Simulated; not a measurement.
# S8TlSe5, r2SCAN: a self-consistent calculation at fixed positions

Program: an electronic-structure code (development build), plane waves with its own PAW datasets. The cell is disordered. It was generated, and needn't be a real material.

## Input

Lengths are in Å, energies in eV and positions fractional. Keys for the starting density, mixing and convergence are left out.

```yaml
crystal:
  lattice:
    - [7.06283, -0.448032, -0.258346]
    - [0.416974, 6.690535, -0.503225]
    - [0.563407, 0.320434, 6.935061]
  atoms:
    - { symbol: S, position: [0.235567, 0.255293, 0.438123] }
    - { symbol: S, position: [0.189396, 0.590896, 0.143695] }
    - { symbol: Tl, position: [0.847963, 0.581227, 0.423295] }
    - { symbol: Se, position: [0.00597, 0.987484, 0.107879] }
    - { symbol: Se, position: [0.540339, 0.648452, 0.910088] }
    - { symbol: Se, position: [0.409051, 0.947375, 0.198624] }
    - { symbol: S, position: [0.504334, 0.017878, 0.727496] }
    - { symbol: S, position: [0.902036, 0.933774, 0.703123] }
    - { symbol: S, position: [0.178062, 0.686024, 0.762993] }
    - { symbol: S, position: [0.419437, 0.619641, 0.454749] }
    - { symbol: Se, position: [0.201938, 0.277245, 0.852725] }
    - { symbol: Se, position: [0.78767, 0.321294, 0.795248] }
    - { symbol: S, position: [0.727478, 0.081018, 0.402219] }
    - { symbol: S, position: [0.551149, 0.344659, 0.181845] }
kpoints:
  mp_grid: { grid: [3, 3, 3], shift: [0.0, 0.0, 0.0] }
magnetization:
  spin_polarized: false
scf:
  occupations: { method: fermi_dirac }
  lower_state_search: "off"
hamiltonian:
  pseudopotentials: { kind: paw }
  xc: r2scan
basis:
  ecutwfc: 500
```

## Result

- Free energy: -46084.0311 eV per cell, -3291.7165 eV per atom (its zero depends on the PAW datasets)
- Energy extrapolated to zero smearing: -46083.8623 eV per cell
- Valence electrons: 141
- k-points at the start of the run: 14
- Spin: not polarised

Electrons near each atom are the smooth valence density's integral over a sphere (radii in Å: S 1.32, Tl 1.40, Se 1.40). The spheres may overlap, only waves up to 11 Å⁻¹ are summed, and the values aren't ionic charges.

| Atom | Electrons |
|---|---|
| S 1 | 4.88 |
| S 2 | 4.94 |
| Tl 3 | 11.15 |
| Se 4 | 14.58 |
| Se 5 | 14.61 |
| Se 6 | 14.56 |
| S 7 | 4.89 |
| S 8 | 4.96 |
| S 9 | 4.93 |
| S 10 | 4.91 |
| Se 11 | 14.55 |
| Se 12 | 14.62 |
| S 13 | 4.93 |
| S 14 | 4.92 |

Long-wave Fourier components of the smooth valence density, as its integral over the cell times exp(-iG·r), in electrons:

| h k l | d, Å | Re | Im |
|---|---|---|---|
| 1 0 0 | 7.076 | -3.89 | -2.45 |
| 0 0 1 | 6.957 | 21.1 | 5.41 |
| 0 1 0 | 6.721 | 2.24 | -3.91 |
| 1 0 1 | 5.067 | -11.1 | -8.02 |
| 0 1 -1 | 4.892 | -7.67 | 16.5 |
| 1 1 0 | 4.879 | 4.77 | -20.0 |
| 1 -1 0 | 4.867 | 4.88 | 3.86 |
| 1 0 -1 | 4.861 | 4.85 | -15.0 |
| 0 1 1 | 4.777 | 22.1 | -19.6 |
| 1 -1 1 | 4.076 | 0.25 | 12.3 |
| 1 1 1 | 4.016 | 19.0 | -9.50 |
| 1 1 -1 | 3.974 | 9.65 | -13.8 |
| 1 -1 -1 | 3.905 | 25.9 | 4.85 |
| 2 0 0 | 3.538 | 2.12 | 7.83 |

This state isn't known to be the ground state.
